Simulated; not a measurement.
# Os4B8, PBE: a self-consistent calculation at fixed positions

Program: an electronic-structure code (development build), plane waves with its own PAW datasets. The cell is a slab in vacuum. It was generated, and needn't be a real material.

## Input

Lengths are in Å, energies in eV and positions fractional. Keys for the starting density, mixing and convergence are left out.

```yaml
crystal:
  lattice:
    - [5.06006, 0.0, 0.0]
    - [0.117771, 4.623314, 0.0]
    - [0.0, 0.0, 20.96709486]
  atoms:
    - { symbol: Os, position: [0.049332, 0.242844, 0.43048554], spin: 2.0 }
    - { symbol: Os, position: [0.673993, 0.221947, 0.5456015], spin: 2.0 }
    - { symbol: Os, position: [0.612154, 0.723791, 0.45855384], spin: 2.0 }
    - { symbol: Os, position: [0.296887, 0.731397, 0.56761152], spin: 2.0 }
    - { symbol: B, position: [0.331363, 0.02064, 0.49289806] }
    - { symbol: B, position: [0.026841, 0.018199, 0.59150118] }
    - { symbol: B, position: [0.325307, 0.446752, 0.48702482] }
    - { symbol: B, position: [0.964242, 0.3776, 0.59460287] }
    - { symbol: B, position: [0.323051, 0.543958, 0.40644678] }
    - { symbol: B, position: [0.976774, 0.530901, 0.50690958] }
    - { symbol: B, position: [0.358299, 0.934012, 0.40539713] }
    - { symbol: B, position: [0.970361, 0.952948, 0.51486282] }
kpoints:
  mp_grid: { grid: [4, 4, 1], shift: [0.5, 0.0, 0.0] }
magnetization:
  spin_polarized: true
scf:
  occupations: { method: fermi_dirac }
hamiltonian:
  pseudopotentials: { kind: paw }
  xc: pbe
efield:
  axis: 3
  dipole_correction: true
basis:
  ecutwfc: 420
```

## Result

- Free energy: -46776.5978 eV per cell, -3898.0498 eV per atom (its zero depends on the PAW datasets)
- Energy extrapolated to zero smearing: -46776.5240 eV per cell
- Valence electrons: 88
- k-points at the start of the run: 8
- Spin: collinear, with every site's spin moment under 0.01 μB

Electrons near each atom are the smooth valence density's integral over a sphere (radii in Å: Os 1.40, B 1.15). The spheres may overlap, only waves up to 11 Å⁻¹ are summed, and the values aren't ionic charges.

| Atom | Electrons |
|---|---|
| Os 1 | 15.24 |
| Os 2 | 15.26 |
| Os 3 | 15.48 |
| Os 4 | 15.23 |
| B 5 | 3.49 |
| B 6 | 3.37 |
| B 7 | 3.64 |
| B 8 | 3.05 |
| B 9 | 3.20 |
| B 10 | 3.24 |
| B 11 | 3.14 |
| B 12 | 3.48 |

Long-wave Fourier components of the smooth valence density, as the integral over the cell of the density times exp(-iG·r), in electrons:

| h k l | d, Å | Re | Im |
|---|---|---|---|
| 0 0 1 | 20.967 | -80.6 | 0.23 |
| 0 0 2 | 10.483 | 61.0 | -0.48 |
| 0 0 3 | 6.989 | -35.4 | 0.71 |
| 0 0 4 | 5.242 | 10.5 | -0.86 |
| 1 0 0 | 5.058 | -2.90 | -3.41 |
| 1 0 1 | 4.917 | 3.30 | 0.40 |
| 1 0 -1 | 4.917 | 3.62 | 3.62 |
| 0 1 0 | 4.623 | -0.19 | -0.26 |
| 1 0 2 | 4.556 | -4.82 | 4.79 |
| 1 0 -2 | 4.556 | -4.84 | -1.67 |
| 0 1 1 | 4.515 | -1.78 | 0.92 |
| 0 1 -1 | 4.515 | 2.19 | -0.80 |
| 0 1 2 | 4.230 | 2.91 | -1.15 |
| 0 1 -2 | 4.230 | -3.39 | 2.06 |

This state isn't known to be the ground state.
